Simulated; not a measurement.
# MnKCs2F6, PBE: a self-consistent calculation at fixed positions

Program: an electronic-structure code (development build), plane waves with its own PAW datasets. The cell is strained, with displaced atoms. It was generated, and needn't be a real material.

## Input

Lengths are in Å, energies in eV and positions fractional. Keys for the starting density, mixing and convergence are left out.

```yaml
crystal:
  lattice:
    - [0.02137, 4.587301, 4.538875]
    - [4.60028, 0.02646, 4.533785]
    - [4.604974, 4.586905, 0.021766]
  atoms:
    - { symbol: Mn, position: [0.998552, 0.979116, 0.015218] }
    - { symbol: K, position: [0.486726, 0.550755, 0.47055] }
    - { symbol: Cs, position: [0.27138, 0.207041, 0.275279] }
    - { symbol: Cs, position: [0.769574, 0.750213, 0.714824] }
    - { symbol: F, position: [0.198742, 0.227319, 0.80644] }
    - { symbol: F, position: [0.810118, 0.761975, 0.181918] }
    - { symbol: F, position: [0.790406, 0.198577, 0.186333] }
    - { symbol: F, position: [0.204895, 0.784114, 0.804361] }
    - { symbol: F, position: [0.227073, 0.754603, 0.213045] }
    - { symbol: F, position: [0.766053, 0.239465, 0.796335] }
kpoints:
  mp_grid: { grid: [4, 4, 4], shift: [0.0, 0.5, 0.0] }
magnetization:
  spin_polarized: false
scf:
  occupations: { method: fermi_dirac }
  lower_state_search: "off"
hamiltonian:
  pseudopotentials: { kind: paw }
  xc: pbe
basis:
  ecutwfc: 420
```

## Result

- Free energy: -21636.6444 eV per cell, -2163.6644 eV per atom (its zero depends on the PAW datasets)
- Energy extrapolated to zero smearing: -21636.4566 eV per cell
- Valence electrons: 84
- k-points at the start of the run: 32
- Spin: not polarised

Electrons near each atom are the smooth valence density's integral over a sphere (radii in Å: Mn 1.40, K 1.40, Cs 1.40, F 0.96). The spheres may overlap, only waves up to 11 Å⁻¹ are summed, and the values aren't ionic charges.

| Atom | Electrons |
|---|---|
| Mn 1 | 15.49 |
| K 2 | 7.89 |
| Cs 3 | 6.69 |
| Cs 4 | 6.69 |
| F 5 | 6.67 |
| F 6 | 6.72 |
| F 7 | 6.73 |
| F 8 | 6.72 |
| F 9 | 6.70 |
| F 10 | 6.66 |

Long-wave Fourier components of the smooth valence density, as its integral over the cell times exp(-iG·r), in electrons:

| h k l | d, Å | Re | Im |
|---|---|---|---|
| 1 1 1 | 5.296 | 16.5 | 1.51 |
| 1 0 0 | 5.263 | 15.3 | -0.53 |
| 0 0 1 | 5.263 | 16.7 | -2.27 |
| 0 1 0 | 5.255 | 13.1 | 4.30 |
| 0 1 1 | 4.592 | 23.0 | -2.39 |
| 1 0 1 | 4.574 | 21.8 | 2.50 |
| 1 1 0 | 4.525 | 22.1 | 1.42 |
| 1 1 2 | 3.250 | 15.7 | 0.59 |
| 1 -1 0 | 3.231 | 12.1 | -1.28 |
| 1 2 1 | 3.229 | 12.9 | -0.85 |
| 2 1 1 | 3.226 | 13.4 | 0.91 |
| 1 0 -1 | 3.217 | 16.2 | 0.74 |
| 0 1 -1 | 3.208 | 11.8 | 0.25 |
| 1 2 2 | 2.773 | -0.98 | -0.34 |

This state isn't known to be the ground state.
